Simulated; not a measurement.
# AlCu4MnGaSr, a composed functional +U: a self-consistent calculation at fixed positions

Program: an electronic-structure code (development build), plane waves with its own PAW datasets. The cell is a stack of two films. It was generated, and needn't be a real material.

## Input

Lengths are in Å, energies in eV and positions fractional. Keys for the starting density, mixing and convergence are left out.

```yaml
crystal:
  lattice:
    - [4.248926, -0.001064, 0.000329]
    - [2.12354, 3.679622, 0.000358]
    - [0.000764, 0.000519, 9.870388]
  atoms:
    - { symbol: Al, position: [0.413272, 0.241863, 0.042548] }
    - { symbol: Cu, position: [0.724722, 0.603364, 0.135164], spin: 1.0 }
    - { symbol: Cu, position: [0.444462, 0.240742, 0.300818], spin: 1.0 }
    - { symbol: Mn, position: [0.047531, 0.938751, 0.211476], spin: 4.5 }
    - { symbol: Ga, position: [0.657836, 0.319301, 0.79978] }
    - { symbol: Sr, position: [0.320445, 0.961736, 0.515949] }
    - { symbol: Cu, position: [0.314241, 0.982795, 0.833934], spin: 1.0 }
    - { symbol: Cu, position: [0.955144, 0.674772, 0.760196], spin: 1.0 }
kpoints:
  mp_grid: { grid: [5, 5, 2], shift: [0.0, 0.0, 0.5] }
magnetization:
  spin_polarized: true
scf:
  occupations: { method: methfessel_paxton, width: 0.0512 }
hamiltonian:
  pseudopotentials: { kind: paw }
  xc: { exchange: r2scan, correlation: pbesol }
  hubbard:
    projectors: all-electron-ortho-atomic
    sites: [{ species: Cu, l: d, u_eff: 2.72 }]
basis:
  ecutwfc: 500
```

## Result

- Free energy: -38349.0174 eV per cell, -4793.6272 eV per atom (its zero depends on the PAW datasets)
- Energy extrapolated to zero smearing: -38349.0173 eV per cell
- Valence electrons: 117
- k-points at the start of the run: 25
- Spin: collinear
- Total spin moment of the cell: about 4.4 μB

Electrons near each atom are the smooth valence density's integral over a sphere (radii in Å: Al 1.40, Cu 1.40, Mn 1.40, Ga 1.40, Sr 1.40). The spheres may overlap, only waves up to 11 Å⁻¹ are summed, and the values aren't ionic charges. The spin moments are the program's own, from other spheres that don't overlap.

| Atom | Electrons | Spin moment, μB |
|---|---|---|
| Al 1 | 2.10 | -0.03 |
| Cu 2 | 18.62 | 0.05 |
| Cu 3 | 18.62 | 0.04 |
| Mn 4 | 14.17 | 3.97 |
| Ga 5 | 12.26 | 0.01 |
| Sr 6 | 8.03 | 0.00 |
| Cu 7 | 18.79 | 0.02 |
| Cu 8 | 18.68 | 0.01 |

Long-wave Fourier components of the smooth valence density, as its integral over the cell times exp(-iG·r), in electrons:

| h k l | d, Å | Re | Im |
|---|---|---|---|
| 0 0 1 | 9.870 | 17.7 | 1.10 |
| 0 0 2 | 4.935 | -53.5 | 8.65 |
| 1 0 0 | 3.681 | -6.22 | -0.48 |
| 0 1 0 | 3.680 | 8.85 | 5.18 |
| 1 1 0 | 3.679 | -9.48 | -5.35 |
| 1 0 1 | 3.449 | 7.31 | 20.8 |
| 1 0 -1 | 3.449 | -0.52 | 1.24 |
| 0 1 1 | 3.448 | -15.8 | 10.3 |
| 0 1 -1 | 3.448 | 5.70 | 7.74 |
| 1 1 1 | 3.447 | 5.53 | -18.5 |
| 1 1 -1 | 3.447 | -4.70 | -9.02 |
| 0 0 3 | 3.290 | -37.4 | -11.2 |
| 1 0 2 | 2.950 | 14.8 | -18.9 |
| 0 1 2 | 2.950 | 20.2 | 16.9 |

This state isn't known to be the ground state.
